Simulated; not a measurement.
# Y3EuN4, PBE: a self-consistent calculation at fixed positions

Program: an electronic-structure code (development build), plane waves with its own PAW datasets. The cell is a crystal's, with a point defect. It was generated, and needn't be a real material.

## Input

Lengths are in Å, energies in eV and positions fractional. Keys for the starting density, mixing and convergence are left out.

```yaml
crystal:
  lattice:
    - [-2.390455, 4.796661, 2.555824]
    - [2.386091, -2.143296, 4.597214]
    - [2.562295, 2.451301, 0.0659]
  atoms:
    - { symbol: "Y", position: [0.992125, 0.00901, 0.021124] }
    - { symbol: "Y", position: [0.018452, 0.499039, 0.524306] }
    - { symbol: Eu, position: [0.480312, 0.729761, 0.755285] }
    - { symbol: "Y", position: [0.485579, 0.226409, 0.258361] }
    - { symbol: "N", position: [0.233337, 0.367623, 0.890625] }
    - { symbol: "N", position: [0.25773, 0.875847, 0.373225] }
    - { symbol: "N", position: [0.758509, 0.136191, 0.606927] }
    - { symbol: "N", position: [0.768377, 0.59559, 0.089398] }
kpoints:
  mp_grid: { grid: [3, 3, 5], shift: [0.5, 0.5, 0.0] }
magnetization:
  spin_polarized: false
scf:
  occupations: { method: fermi_dirac }
  lower_state_search: "off"
hamiltonian:
  pseudopotentials: { kind: paw }
  xc: pbe
basis:
  ecutwfc: 420
```

## Result

- Free energy: -21853.2243 eV per cell, -2731.6530 eV per atom (its zero depends on the PAW datasets)
- Energy extrapolated to zero smearing: -21852.8292 eV per cell
- Valence electrons: 70
- k-points at the start of the run: 23
- Spin: not polarised

Electrons near each atom are the smooth valence density's integral over a sphere (radii in Å: Y 1.40, Eu 1.40, N 1.02). The spheres may overlap, only waves up to 11 Å⁻¹ are summed, and the values aren't ionic charges.

| Atom | Electrons |
|---|---|
| Y 1 | 9.16 |
| Y 2 | 9.29 |
| Eu 3 | 15.00 |
| Y 4 | 9.19 |
| N 5 | 4.96 |
| N 6 | 4.92 |
| N 7 | 4.84 |
| N 8 | 4.79 |

Long-wave Fourier components of the smooth valence density, as its integral over the cell times exp(-iG·r), in electrons:

| h k l | d, Å | Re | Im |
|---|---|---|---|
| 1 0 0 | 5.644 | -4.31 | -3.03 |
| 0 1 0 | 5.533 | -1.16 | 3.83 |
| 1 -1 0 | 4.284 | -1.80 | 6.27 |
| 1 1 0 | 3.685 | 1.25 | -5.15 |
| 0 0 1 | 3.393 | 0.57 | 4.79 |
| 1 0 1 | 3.363 | 0.88 | -3.22 |
| 0 1 1 | 3.028 | -6.16 | -3.56 |
| 1 1 1 | 2.884 | 10.5 | -0.08 |
| 1 -1 1 | 2.863 | -3.87 | -0.55 |
| 2 0 0 | 2.822 | 10.2 | 3.22 |
| 0 1 -1 | 2.774 | 10.1 | 3.85 |
| 0 2 0 | 2.767 | -3.13 | -3.85 |
| 2 -1 0 | 2.681 | 2.13 | -2.50 |
| 1 -2 0 | 2.645 | 9.84 | -0.62 |

This state isn't known to be the ground state.
